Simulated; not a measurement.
# Tm2Cl18F4H4Y4, PBEsol: a self-consistent calculation at fixed positions

Program: an electronic-structure code (development build), plane waves with its own PAW datasets. The cell is a stack of two films. It was generated, and needn't be a real material.

## Input

Lengths are in Å, energies in eV and positions fractional. Keys for the starting density, mixing and convergence are left out.

```yaml
crystal:
  lattice:
    - [6.456192, -0.039571, -0.246541]
    - [-2.544921, -6.240562, -0.122273]
    - [-0.62896, 0.588583, 16.924034]
  atoms:
    - { symbol: Tm, position: [0.305625, 0.722766, 0.151292] }
    - { symbol: Tm, position: [0.708744, 0.480238, 0.054082] }
    - { symbol: Cl, position: [0.253845, 0.043709, 0.053007] }
    - { symbol: Cl, position: [0.772154, 0.167922, 0.152352] }
    - { symbol: F, position: [0.104812, 0.512716, 0.051043] }
    - { symbol: F, position: [0.908885, 0.685205, 0.154141] }
    - { symbol: H, position: [0.130314, 0.375056, 0.051878] }
    - { symbol: H, position: [0.889461, 0.823138, 0.155591] }
    - { symbol: F, position: [0.574554, 0.767472, 0.052513] }
    - { symbol: F, position: [0.45095, 0.443907, 0.153928] }
    - { symbol: H, position: [0.696664, 0.905088, 0.04917] }
    - { symbol: H, position: [0.324132, 0.289668, 0.15447] }
    - { symbol: Cl, position: [0.08653, 0.738192, 0.29056] }
    - { symbol: Cl, position: [0.588092, 0.239154, 0.670141] }
    - { symbol: Cl, position: [0.08744, 0.245219, 0.248554] }
    - { symbol: Cl, position: [0.585948, 0.738468, 0.626127] }
    - { symbol: Cl, position: [0.89152, 0.932605, 0.435509] }
    - { symbol: Cl, position: [0.39936, 0.437152, 0.814674] }
    - { symbol: Cl, position: [0.402118, 0.939853, 0.479047] }
    - { symbol: Cl, position: [0.89281, 0.42877, 0.856345] }
    - { symbol: Cl, position: [0.540172, 0.078644, 0.247637] }
    - { symbol: Cl, position: [0.04477, 0.576247, 0.626697] }
    - { symbol: Cl, position: [0.730821, 0.38149, 0.435806] }
    - { symbol: Cl, position: [0.230017, 0.888154, 0.813128] }
    - { symbol: Cl, position: [0.233412, 0.385745, 0.479994] }
    - { symbol: Cl, position: [0.731771, 0.879117, 0.857225] }
    - { symbol: Cl, position: [0.534699, 0.569846, 0.292793] }
    - { symbol: Cl, position: [0.041511, 0.078661, 0.668381] }
    - { symbol: "Y", position: [0.806397, 0.163405, 0.550753] }
    - { symbol: "Y", position: [0.309631, 0.653557, 0.930739] }
    - { symbol: "Y", position: [0.310469, 0.160041, 0.36218] }
    - { symbol: "Y", position: [0.803032, 0.655868, 0.738811] }
kpoints:
  mp_grid: { grid: [3, 3, 1], shift: [0.5, 0.0, 0.5] }
magnetization:
  spin_polarized: false
scf:
  occupations: { method: fermi_dirac }
  lower_state_search: "off"
hamiltonian:
  pseudopotentials: { kind: paw }
  xc: pbesol
basis:
  ecutwfc: 420
```

## Result

- Free energy: -63165.4573 eV per cell, -1973.9205 eV per atom (its zero depends on the PAW datasets)
- Energy extrapolated to zero smearing: -63164.8845 eV per cell
- Valence electrons: 248
- k-points at the start of the run: 5
- Spin: not polarised

Electrons near each atom are the smooth valence density's integral over a sphere (radii in Å: Tm 1.40, Cl 1.28, F 0.96, H 0.66, Y 1.40). The spheres may overlap, only waves up to 11 Å⁻¹ are summed, and the values aren't ionic charges.

| Atom | Electrons |
|---|---|
| Tm 1 | 20.92 |
| Tm 2 | 20.94 |
| Cl 3 | 6.16 |
| Cl 4 | 6.29 |
| F 5 | 6.84 |
| F 6 | 6.83 |
| H 7 | 0.90 |
| H 8 | 0.93 |
| F 9 | 6.83 |
| F 10 | 6.77 |
| H 11 | 0.96 |
| H 12 | 0.76 |
| Cl 13 | 6.18 |
| Cl 14 | 6.17 |
| Cl 15 | 6.28 |
| Cl 16 | 6.17 |
| Cl 17 | 6.12 |
| Cl 18 | 6.17 |
| Cl 19 | 6.20 |
| Cl 20 | 6.19 |
| Cl 21 | 6.32 |
| Cl 22 | 6.15 |
| Cl 23 | 6.20 |
| Cl 24 | 6.17 |
| Cl 25 | 6.12 |
| Cl 26 | 6.20 |
| Cl 27 | 6.12 |
| Cl 28 | 6.14 |
| Y 29 | 8.80 |
| Y 30 | 8.76 |
| Y 31 | 8.82 |
| Y 32 | 8.83 |

Long-wave Fourier components of the smooth valence density, as its integral over the cell times exp(-iG·r), in electrons:

| h k l | d, Å | Re | Im |
|---|---|---|---|
| 0 0 1 | 16.857 | 28.3 | -30.4 |
| 0 0 2 | 8.428 | 0.18 | -40.4 |
| 0 1 0 | 6.245 | -30.3 | 20.3 |
| 0 1 -1 | 5.993 | -35.7 | 27.4 |
| 1 0 0 | 5.973 | -13.4 | 1.15 |
| 1 0 -1 | 5.807 | 8.42 | -16.6 |
| 0 1 1 | 5.728 | -34.8 | 35.2 |
| 0 0 3 | 5.619 | -19.3 | -29.2 |
| 1 0 1 | 5.467 | -31.9 | 9.20 |
| 1 -1 0 | 5.458 | -11.6 | -7.88 |
| 1 -1 -1 | 5.234 | -6.31 | -12.5 |
| 0 1 -2 | 5.193 | -21.6 | -25.9 |
| 1 -1 1 | 5.152 | -12.3 | 3.59 |
| 1 0 -2 | 5.109 | -14.5 | 8.97 |

This state isn't known to be the ground state.
